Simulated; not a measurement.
# N2Ba3H2, r2SCAN: a self-consistent calculation at fixed positions

Program: an electronic-structure code (development build), plane waves with its own PAW datasets. The cell is a crystal's, with a point defect. It was generated, and needn't be a real material.

## Input

Lengths are in Å, energies in eV and positions fractional. Keys for the starting density, mixing and convergence are left out.

```yaml
crystal:
  lattice:
    - [5.997287, 3.454907, 0.008994]
    - [-2.006664, 3.468016, 0.000469]
    - [0.011016, -2.304728, 6.774109]
  atoms:
    - { symbol: "N", position: [0.250453, 0.724659, 0.49105] }
    - { symbol: "N", position: [0.739889, 0.241824, 0.48603] }
    - { symbol: Ba, position: [0.617075, 0.861995, 0.730115] }
    - { symbol: Ba, position: [0.380023, 0.126092, 0.301517] }
    - { symbol: Ba, position: [0.866496, 0.671146, 0.276788] }
    - { symbol: H, position: [0.988679, 0.97967, 0.985311] }
    - { symbol: H, position: [0.495311, 0.486579, 0.003235] }
kpoints:
  mp_grid: { grid: [3, 5, 3], shift: [0.5, 0.5, 0.0] }
magnetization:
  spin_polarized: false
scf:
  occupations: { method: fermi_dirac, width: 0.0138 }
  lower_state_search: "off"
hamiltonian:
  pseudopotentials: { kind: paw }
  xc: r2scan
basis:
  ecutwfc: 500
```

## Result

- Free energy: -18694.5471 eV per cell, -2670.6496 eV per atom (its zero depends on the PAW datasets)
- Energy extrapolated to zero smearing: -18694.5418 eV per cell
- Valence electrons: 42
- k-points at the start of the run: 23
- Spin: not polarised

Electrons near each atom are the smooth valence density's integral over a sphere (radii in Å: N 1.02, Ba 1.40, H 0.66). The spheres may overlap, only waves up to 11 Å⁻¹ are summed, and the values aren't ionic charges.

| Atom | Electrons |
|---|---|
| N 1 | 4.50 |
| N 2 | 4.60 |
| Ba 3 | 7.36 |
| Ba 4 | 7.43 |
| Ba 5 | 7.39 |
| H 6 | 0.58 |
| H 7 | 0.60 |

Long-wave Fourier components of the smooth valence density, as its integral over the cell times exp(-iG·r), in electrons:

| h k l | d, Å | Re | Im |
|---|---|---|---|
| 1 0 0 | 6.826 | -6.44 | 5.66 |
| 0 0 1 | 6.776 | -12.4 | -7.88 |
| 1 0 -1 | 5.264 | 5.41 | 4.52 |
| 1 0 1 | 4.455 | -1.58 | -3.82 |
| 0 1 0 | 3.842 | 3.84 | 4.53 |
| 0 1 -1 | 3.842 | 2.23 | -2.27 |
| 1 -1 0 | 3.420 | -4.44 | -3.47 |
| 1 1 -1 | 3.415 | -5.07 | -4.28 |
| 2 0 0 | 3.413 | -5.68 | 3.83 |
| 0 0 2 | 3.388 | -2.05 | 4.16 |
| 1 -1 1 | 3.285 | -2.54 | 0.24 |
| 1 1 0 | 3.281 | -2.74 | 1.82 |
| 2 0 -1 | 3.273 | -2.55 | -1.96 |
| 1 0 -2 | 3.257 | 1.21 | -3.09 |

This state isn't known to be the ground state.
